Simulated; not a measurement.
# Ir4Lu4Si4, r2SCAN: a self-consistent calculation at fixed positions

Program: an electronic-structure code (development build), plane waves with its own PAW datasets. The cell matches entry 1535246 of the Crystallography Open Database, at 0.977 times its volume per atom.

## Input

Lengths are in Å, energies in eV and positions fractional. Keys for the starting density, mixing and convergence are left out.

```yaml
crystal:
  lattice:
    - [6.588792, 0.0, 0.0]
    - [0.0, 4.097157, 0.0]
    - [0.0, 0.0, 7.36873]
  atoms:
    - { symbol: Ir, position: [0.34135, 0.25, 0.43765] }
    - { symbol: Ir, position: [0.15865, 0.75, 0.93765] }
    - { symbol: Ir, position: [0.84135, 0.25, 0.06235] }
    - { symbol: Ir, position: [0.65865, 0.75, 0.56235] }
    - { symbol: Lu, position: [0.99114, 0.25, 0.6864] }
    - { symbol: Lu, position: [0.50886, 0.75, 0.1864] }
    - { symbol: Lu, position: [0.49114, 0.25, 0.8136] }
    - { symbol: Lu, position: [0.00886, 0.75, 0.3136] }
    - { symbol: Si, position: [0.206, 0.25, 0.1151] }
    - { symbol: Si, position: [0.294, 0.75, 0.6151] }
    - { symbol: Si, position: [0.706, 0.25, 0.3849] }
    - { symbol: Si, position: [0.794, 0.75, 0.8849] }
kpoints:
  mp_grid: { grid: [3, 5, 3], shift: [0.5, 0.0, 0.0] }
magnetization:
  spin_polarized: false
scf:
  occupations: { method: methfessel_paxton, width: 0.1185 }
  lower_state_search: "off"
hamiltonian:
  pseudopotentials: { kind: paw }
  xc: r2scan
basis:
  ecutwfc: 500
```

## Result

- Free energy: -109340.1572 eV per cell, -9111.6798 eV per atom (its zero depends on the PAW datasets)
- Energy extrapolated to zero smearing: -109340.1555 eV per cell
- Valence electrons: 184
- k-points at the start of the run: 12
- Spin: not polarised

Electrons near each atom are the smooth valence density's integral over a sphere (radii in Å: Ir 1.40, Lu 1.40, Si 1.40). The spheres may overlap, only waves up to 11 Å⁻¹ are summed, and the values aren't ionic charges.

| Atom | Electrons |
|---|---|
| Ir 1 | 16.28 |
| Ir 2 | 16.28 |
| Ir 3 | 16.28 |
| Ir 4 | 16.28 |
| Lu 5 | 23.05 |
| Lu 6 | 23.05 |
| Lu 7 | 23.05 |
| Lu 8 | 23.05 |
| Si 9 | 3.91 |
| Si 10 | 3.91 |
| Si 11 | 3.91 |
| Si 12 | 3.91 |

Long-wave Fourier components of the smooth valence density, as its integral over the cell times exp(-iG·r), in electrons:

| h k l | d, Å | Re | Im |
|---|---|---|---|
| 1 0 1 | 4.912 | -3.23 | 0.00 |
| 1 0 -1 | 4.912 | -3.23 | 0.00 |
| 0 0 2 | 3.684 | -19.0 | 0.00 |
| 0 1 1 | 3.581 | 47.4 | 0.00 |
| 0 1 -1 | 3.581 | -47.4 | 0.00 |
| 2 0 0 | 3.294 | 49.2 | 0.00 |
| 1 0 2 | 3.216 | 23.2 | 0.00 |
| 1 0 -2 | 3.216 | -23.2 | 0.00 |
| 1 1 1 | 3.146 | 27.5 | 0.00 |
| 1 1 -1 | 3.146 | 27.5 | 0.00 |
| 1 -1 1 | 3.146 | -27.5 | 0.00 |
| 1 -1 -1 | 3.146 | -27.5 | 0.00 |
| 2 0 1 | 3.007 | 5.33 | 0.00 |
| 2 0 -1 | 3.007 | -5.33 | 0.00 |

This state isn't known to be the ground state.
